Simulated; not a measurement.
# Eu4Pt4, revPBE: a self-consistent calculation at fixed positions

Program: an electronic-structure code (development build), plane waves with its own PAW datasets. The cell is a known structure type with other elements put in, at an estimated volume. It was generated, and needn't be a real material.

## Input

Lengths are in Å, energies in eV and positions fractional. Keys for the starting density, mixing and convergence are left out.

```yaml
crystal:
  lattice:
    - [5.642844, 0.0, 0.0]
    - [0.0, 5.642844, 0.0]
    - [0.0, 0.0, 5.642844]
  atoms:
    - { symbol: Eu, position: [0.842, 0.842, 0.842] }
    - { symbol: Eu, position: [0.658, 0.158, 0.342] }
    - { symbol: Eu, position: [0.342, 0.658, 0.158] }
    - { symbol: Eu, position: [0.158, 0.342, 0.658] }
    - { symbol: Pt, position: [0.135, 0.135, 0.135] }
    - { symbol: Pt, position: [0.365, 0.865, 0.635] }
    - { symbol: Pt, position: [0.635, 0.365, 0.865] }
    - { symbol: Pt, position: [0.865, 0.635, 0.365] }
kpoints:
  mp_grid: { grid: [3, 3, 3], shift: [0.5, 0.5, 0.5] }
magnetization:
  spin_polarized: false
scf:
  occupations: { method: fermi_dirac }
  lower_state_search: "off"
hamiltonian:
  pseudopotentials: { kind: paw }
  xc: revpbe
basis:
  ecutwfc: 420
```

## Result

- Free energy: -85207.9726 eV per cell, -10650.9966 eV per atom (its zero depends on the PAW datasets)
- Energy extrapolated to zero smearing: -85206.4175 eV per cell
- Valence electrons: 140
- k-points at the start of the run: 4
- Spin: not polarised

Electrons near each atom are the smooth valence density's integral over a sphere (radii in Å: Eu 1.40, Pt 1.40). The spheres may overlap, only waves up to 11 Å⁻¹ are summed, and the values aren't ionic charges.

| Atom | Electrons |
|---|---|
| Eu 1 | 14.88 |
| Eu 2 | 14.88 |
| Eu 3 | 14.88 |
| Eu 4 | 14.88 |
| Pt 5 | 16.95 |
| Pt 6 | 16.95 |
| Pt 7 | 16.95 |
| Pt 8 | 16.95 |

Long-wave Fourier components of the smooth valence density, as its integral over the cell times exp(-iG·r), in electrons:

| h k l | d, Å | Re | Im |
|---|---|---|---|
| 0 1 1 | 3.990 | 0.00 | -4.99 |
| 0 1 -1 | 3.990 | 0.00 | -4.99 |
| 1 0 1 | 3.990 | 0.00 | -4.99 |
| 1 0 -1 | 3.990 | 0.00 | 4.99 |
| 1 1 0 | 3.990 | 0.00 | -4.99 |
| 1 -1 0 | 3.990 | 0.00 | -4.99 |
| 1 1 1 | 3.258 | 20.3 | -4.57 |
| 1 1 -1 | 3.258 | 20.3 | 4.57 |
| 1 -1 1 | 3.258 | 20.3 | 4.57 |
| 1 -1 -1 | 3.258 | 20.3 | -4.57 |
| 0 0 2 | 2.821 | -19.8 | 0.00 |
| 0 2 0 | 2.821 | -19.8 | 0.00 |
| 2 0 0 | 2.821 | -19.8 | 0.00 |
| 0 1 2 | 2.524 | 0.00 | -7.36 |

This state isn't known to be the ground state.
